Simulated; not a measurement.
# Mo6Os2, a composed functional: a self-consistent calculation at fixed positions

Program: an electronic-structure code (development build), plane waves with its own PAW datasets. The cell is strained, with displaced atoms. It was generated, and needn't be a real material.

## Input

Lengths are in Å, energies in eV and positions fractional. Keys for the starting density, mixing and convergence are left out.

```yaml
crystal:
  lattice:
    - [4.8407, 0.066, -0.006529]
    - [0.066, 4.938389, -0.070891]
    - [-0.006529, -0.070891, 4.993803]
  atoms:
    - { symbol: Mo, position: [0.247345, 0.002345, 0.480676] }
    - { symbol: Mo, position: [0.499256, 0.749789, 0.003384] }
    - { symbol: Mo, position: [0.753184, 0.981411, 0.497163] }
    - { symbol: Mo, position: [0.510934, 0.255877, 0.008238] }
    - { symbol: Mo, position: [0.01011, 0.522151, 0.746204] }
    - { symbol: Mo, position: [0.025012, 0.497772, 0.266267] }
    - { symbol: Os, position: [0.992308, 0.023932, 0.986678] }
    - { symbol: Os, position: [0.483331, 0.509838, 0.509408] }
kpoints:
  mp_grid: { grid: [4, 4, 4], shift: [0.5, 0.5, 0.5] }
magnetization:
  spin_polarized: false
scf:
  occupations: { method: methfessel_paxton, width: 0.0163 }
  lower_state_search: "off"
hamiltonian:
  pseudopotentials: { kind: paw }
  xc: { exchange: { slater: 0.56, rpw86: 0.44 }, correlation: pbesol }
basis:
  ecutwfc: 420
```

## Result

- Free energy: -51822.6094 eV per cell, -6477.8262 eV per atom (its zero depends on the PAW datasets)
- Energy extrapolated to zero smearing: -51822.6095 eV per cell
- Valence electrons: 116
- k-points at the start of the run: 32
- Spin: not polarised

Electrons near each atom are the smooth valence density's integral over a sphere (radii in Å: Mo 1.40, Os 1.40). The spheres may overlap, only waves up to 11 Å⁻¹ are summed, and the values aren't ionic charges.

| Atom | Electrons |
|---|---|
| Mo 1 | 13.09 |
| Mo 2 | 13.01 |
| Mo 3 | 13.05 |
| Mo 4 | 13.03 |
| Mo 5 | 13.05 |
| Mo 6 | 13.07 |
| Os 7 | 15.13 |
| Os 8 | 15.21 |

Long-wave Fourier components of the smooth valence density, as its integral over the cell times exp(-iG·r), in electrons:

| h k l | d, Å | Re | Im |
|---|---|---|---|
| 0 0 1 | 4.992 | -1.35 | -0.46 |
| 0 1 0 | 4.936 | -0.52 | 1.39 |
| 1 0 0 | 4.839 | 0.33 | -2.43 |
| 0 1 -1 | 3.561 | 5.37 | -2.22 |
| 1 1 0 | 3.503 | 3.40 | 2.39 |
| 1 0 -1 | 3.478 | 3.17 | 1.24 |
| 1 0 1 | 3.471 | -0.21 | 3.27 |
| 0 1 1 | 3.461 | 2.21 | -4.03 |
| 1 -1 0 | 3.410 | 3.95 | 4.51 |
| 1 1 -1 | 2.897 | 3.37 | -2.74 |
| 1 -1 1 | 2.840 | -0.04 | 1.22 |
| 1 1 1 | 2.839 | 1.46 | -0.23 |
| 1 -1 -1 | 2.792 | -1.17 | -0.85 |
| 0 0 2 | 2.496 | 26.8 | 2.12 |

This state isn't known to be the ground state.
